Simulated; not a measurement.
# ZnO4C4H4, r2SCAN: a self-consistent calculation at fixed positions

Program: an electronic-structure code (development build), plane waves with its own PAW datasets. The cell is a slab in vacuum. It was generated, and needn't be a real material.

## Input

Lengths are in Å, energies in eV and positions fractional. Keys for the starting density, mixing and convergence are left out.

```yaml
crystal:
  lattice:
    - [6.311389, 0.0, 0.0]
    - [1.229435, -4.744041, 0.0]
    - [0.0, 0.0, 20.46463324]
  atoms:
    - { symbol: Zn, position: [0.158241, 0.152459, 0.58464929] }
    - { symbol: O, position: [0.859243, 0.290929, 0.54158394] }
    - { symbol: O, position: [0.366836, 0.311513, 0.54610014] }
    - { symbol: C, position: [0.634858, 0.448272, 0.44235818] }
    - { symbol: C, position: [0.470157, 0.694843, 0.49860051] }
    - { symbol: H, position: [0.707424, 0.563193, 0.41535071] }
    - { symbol: H, position: [0.392715, 0.817431, 0.46830798] }
    - { symbol: H, position: [0.527835, 0.334573, 0.42748447] }
    - { symbol: H, position: [0.604795, 0.789433, 0.51226416] }
    - { symbol: C, position: [0.825804, 0.262423, 0.48945908] }
    - { symbol: C, position: [0.355289, 0.585585, 0.54294458] }
    - { symbol: O, position: [0.957774, 0.07769, 0.4416101] }
    - { symbol: O, position: [0.229833, 0.733405, 0.58236107] }
kpoints:
  mp_grid: { grid: [3, 4, 1], shift: [0.5, 0.5, 0.0] }
magnetization:
  spin_polarized: false
scf:
  occupations: { method: fermi_dirac }
  lower_state_search: "off"
hamiltonian:
  pseudopotentials: { kind: paw }
  xc: r2scan
efield:
  axis: 3
  dipole_correction: true
basis:
  ecutwfc: 500
```

## Result

- Free energy: -6663.6810 eV per cell, -512.5908 eV per atom (its zero depends on the PAW datasets)
- Energy extrapolated to zero smearing: -6663.6691 eV per cell
- Valence electrons: 56
- k-points at the start of the run: 6
- Spin: not polarised

Electrons near each atom are the smooth valence density's integral over a sphere (radii in Å: Zn 1.40, O 0.95, C 1.06, H 0.66). The spheres may overlap, only waves up to 11 Å⁻¹ are summed, and the values aren't ionic charges.

| Atom | Electrons |
|---|---|
| Zn 1 | 11.42 |
| O 2 | 6.25 |
| O 3 | 5.92 |
| C 4 | 4.45 |
| C 5 | 4.92 |
| H 6 | 1.02 |
| H 7 | 1.12 |
| H 8 | 0.96 |
| H 9 | 0.84 |
| C 10 | 5.67 |
| C 11 | 5.70 |
| O 12 | 5.66 |
| O 13 | 6.04 |

Long-wave Fourier components of the smooth valence density, as its integral over the cell times exp(-iG·r), in electrons:

| h k l | d, Å | Re | Im |
|---|---|---|---|
| 0 0 1 | 20.465 | -51.6 | 8.22 |
| 0 0 2 | 10.232 | 39.5 | -14.1 |
| 0 0 3 | 6.822 | -23.0 | 16.2 |
| 1 0 0 | 6.110 | 3.11 | -9.49 |
| 1 0 1 | 5.854 | 7.69 | 9.55 |
| 1 0 -1 | 5.854 | -12.2 | 6.00 |
| 1 0 2 | 5.246 | -17.1 | -5.99 |
| 1 0 -2 | 5.246 | 17.1 | -0.45 |
| 0 0 4 | 5.116 | 6.38 | -14.4 |
| 0 1 0 | 4.744 | -0.90 | -13.8 |
| 0 1 1 | 4.622 | 3.55 | 13.5 |
| 0 1 -1 | 4.622 | -0.90 | 11.9 |
| 1 0 3 | 4.551 | 22.7 | -0.11 |
| 1 0 -3 | 4.551 | -16.7 | -5.13 |

This state isn't known to be the ground state.
